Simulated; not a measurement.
# Se2, PBE: a self-consistent calculation at fixed positions

Program: an electronic-structure code (development build), plane waves with its own PAW datasets. The system is an isolated atom, molecule or cluster in a periodic box.

## Input

Lengths are in Å, energies in eV and positions fractional. Keys for the starting density, mixing and convergence are left out.

```yaml
crystal:
  lattice:
    - [6.764689, 0.0, 0.0]
    - [0.0, 7.439665, 0.0]
    - [0.0, 0.0, 10.962317]
  atoms:
    - { symbol: Se, position: [0.36745, 0.051644, 0.179077] }
    - { symbol: Se, position: [0.288391, 0.923917, 0.350655] }
kpoints:
  mp_grid: { grid: [1, 1, 1], shift: [0.0, 0.0, 0.0] }
magnetization:
  spin_polarized: false
scf:
  occupations: { method: fermi_dirac }
  lower_state_search: "off"
hamiltonian:
  pseudopotentials: { kind: paw }
  xc: pbe
basis:
  ecutwfc: 420
```

## Result

- Free energy: -10936.6846 eV per cell, -5468.3423 eV per atom (its zero depends on the PAW datasets)
- Energy extrapolated to zero smearing: -10936.5460 eV per cell
- Valence electrons: 32
- k-points at the start of the run: 1
- Spin: not polarised

Electrons near each atom are the smooth valence density's integral over a sphere (radii in Å: Se 1.40). The spheres may overlap, only waves up to 11 Å⁻¹ are summed, and the values aren't ionic charges.

| Atom | Electrons |
|---|---|
| Se 1 | 14.91 |
| Se 2 | 14.91 |

Long-wave Fourier components of the smooth valence density, as its integral over the cell times exp(-iG·r), in electrons:

| h k l | d, Å | Re | Im |
|---|---|---|---|
| 0 0 1 | 10.962 | -2.48 | -26.4 |
| 0 1 0 | 7.440 | 27.2 | 2.09 |
| 1 0 0 | 6.765 | -13.3 | -25.0 |
| 0 1 1 | 6.156 | -0.47 | -28.3 |
| 0 1 -1 | 6.156 | -2.88 | 16.8 |
| 1 0 1 | 5.757 | -22.6 | 14.9 |
| 1 0 -1 | 5.757 | 18.5 | -7.72 |
| 0 0 2 | 5.481 | -13.1 | 2.47 |
| 1 1 0 | 5.005 | -8.71 | -19.9 |
| 1 -1 0 | 5.005 | -14.4 | -22.7 |
| 1 1 1 | 4.553 | -22.9 | 12.7 |
| 1 1 -1 | 4.553 | 9.44 | -3.12 |
| 1 -1 1 | 4.553 | -16.1 | 12.5 |
| 1 -1 -1 | 4.553 | 21.8 | -11.1 |

This state isn't known to be the ground state.
